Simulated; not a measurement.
# Fe2O4, PBE +U: a self-consistent calculation at fixed positions

Program: an electronic-structure code (development build), plane waves with its own PAW datasets. The cell is a known structure type with other elements put in, at an estimated volume. It was generated, and needn't be a real material.

## Input

Lengths are in Å, energies in eV and positions fractional. Keys for the starting density, mixing and convergence are left out.

```yaml
crystal:
  lattice:
    - [4.52087542, 0.0, 0.0]
    - [0.0, 4.52087542, 0.0]
    - [0.0, 0.0, 2.97180504]
  atoms:
    - { symbol: Fe, position: [0.0, 0.0, 0.0], spin: 4.0 }
    - { symbol: Fe, position: [0.5, 0.5, 0.5], spin: -4.0 }
    - { symbol: O, position: [0.304, 0.304, 0.0] }
    - { symbol: O, position: [0.696, 0.696, 0.0] }
    - { symbol: O, position: [0.804, 0.196, 0.5] }
    - { symbol: O, position: [0.196, 0.804, 0.5] }
kpoints:
  mp_grid: { grid: [4, 4, 6], shift: [0.5, 0.5, 0.0] }
magnetization:
  spin_polarized: true
scf:
  occupations: { method: gaussian, width: 0.0816 }
hamiltonian:
  pseudopotentials: { kind: paw }
  xc: pbe
  hubbard:
    projectors: all-electron-ortho-atomic
    sites: [{ species: Fe, l: d, u_eff: 5.45 }]
basis:
  ecutwfc: 420
```

## Result

- Free energy: -11221.1659 eV per cell, -1870.1943 eV per atom (its zero depends on the PAW datasets)
- Energy extrapolated to zero smearing: -11221.1642 eV per cell
- Valence electrons: 56
- k-points at the start of the run: 24
- Spin: collinear
- Total spin moment of the cell: about -8.1 μB

Electrons near each atom are the smooth valence density's integral over a sphere (radii in Å: Fe 1.40, O 0.95). The spheres may overlap, only waves up to 11 Å⁻¹ are summed, and the values aren't ionic charges. The spin moments are the program's own, from other spheres that don't overlap.

| Atom | Electrons | Spin moment, μB |
|---|---|---|
| Fe 1 | 16.24 | -3.63 |
| Fe 2 | 16.24 | -3.63 |
| O 3 | 5.67 | -0.02 |
| O 4 | 5.67 | -0.02 |
| O 5 | 5.67 | -0.02 |
| O 6 | 5.67 | -0.02 |

Long-wave Fourier components of the smooth valence density, as its integral over the cell times exp(-iG·r), in electrons:

| h k l | d, Å | Re | Im |
|---|---|---|---|
| 1 1 0 | 3.197 | 24.8 | 0.00 |
| 1 -1 0 | 3.197 | 24.8 | 0.00 |
| 0 1 1 | 2.483 | 14.6 | 0.00 |
| 0 1 -1 | 2.483 | 14.6 | 0.00 |
| 1 0 1 | 2.483 | 14.6 | 0.00 |
| 1 0 -1 | 2.483 | 14.6 | 0.00 |
| 0 2 0 | 2.260 | 7.65 | 0.00 |
| 2 0 0 | 2.260 | 7.65 | 0.00 |
| 1 1 1 | 2.177 | -12.0 | 0.00 |
| 1 1 -1 | 2.177 | -12.0 | 0.00 |
| 1 -1 1 | 2.177 | 12.0 | 0.00 |
| 1 -1 -1 | 2.177 | 12.0 | 0.00 |
| 1 2 0 | 2.022 | 7.26 | 0.00 |
| 1 -2 0 | 2.022 | -7.26 | 0.00 |

This state isn't known to be the ground state.
